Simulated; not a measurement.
# K2Se2, PBE: a self-consistent calculation at fixed positions

Program: an electronic-structure code (development build), plane waves with its own PAW datasets. The cell is a known structure type with other elements put in, then strained and with its atoms displaced. It was generated, and needn't be a real material.

## Input

Lengths are in Å, energies in eV and positions fractional. Keys for the starting density, mixing and convergence are left out.

```yaml
crystal:
  lattice:
    - [2.103327, 3.818441, 0.08115]
    - [-2.125231, 3.831087, 0.042561]
    - [0.062748, 0.116139, 7.049655]
  atoms:
    - { symbol: K, position: [0.029416, 0.947318, 0.011049] }
    - { symbol: K, position: [0.02185, 0.040313, 0.535442] }
    - { symbol: Se, position: [0.371696, 0.300209, 0.238391] }
    - { symbol: Se, position: [0.675495, 0.649544, 0.773724] }
kpoints:
  mp_grid: { grid: [5, 5, 3], shift: [0.5, 0.5, 0.0] }
magnetization:
  spin_polarized: false
scf:
  occupations: { method: fermi_dirac, width: 0.0268 }
  lower_state_search: "off"
hamiltonian:
  pseudopotentials: { kind: paw }
  xc: pbe
basis:
  ecutwfc: 420
```

## Result

- Free energy: -14014.3502 eV per cell, -3503.5875 eV per atom (its zero depends on the PAW datasets)
- Energy extrapolated to zero smearing: -14014.3400 eV per cell
- Valence electrons: 50
- k-points at the start of the run: 38
- Spin: not polarised

Electrons near each atom are the smooth valence density's integral over a sphere (radii in Å: K 1.40, Se 1.40). The spheres may overlap, only waves up to 11 Å⁻¹ are summed, and the values aren't ionic charges.

| Atom | Electrons |
|---|---|
| K 1 | 7.99 |
| K 2 | 7.93 |
| Se 3 | 14.83 |
| Se 4 | 14.90 |

Long-wave Fourier components of the smooth valence density, as its integral over the cell times exp(-iG·r), in electrons:

| h k l | d, Å | Re | Im |
|---|---|---|---|
| 0 0 1 | 7.046 | 3.50 | 1.08 |
| 1 1 0 | 3.823 | 0.08 | -1.56 |
| 0 1 0 | 3.710 | 0.31 | -1.31 |
| 1 0 0 | 3.690 | -2.34 | 0.21 |
| 0 0 2 | 3.523 | -12.4 | -1.48 |
| 1 1 1 | 3.407 | 20.5 | 3.10 |
| 1 1 -1 | 3.315 | -21.6 | 1.07 |
| 1 0 1 | 3.312 | -19.7 | 4.28 |
| 0 1 -1 | 3.283 | 18.4 | 6.02 |
| 0 1 1 | 3.283 | -20.9 | 1.31 |
| 1 0 -1 | 3.227 | 16.9 | -2.94 |
| 1 1 2 | 2.634 | 20.2 | -4.09 |
| 1 0 2 | 2.590 | 15.1 | -5.45 |
| 0 1 -2 | 2.555 | 20.1 | 5.61 |

This state isn't known to be the ground state.
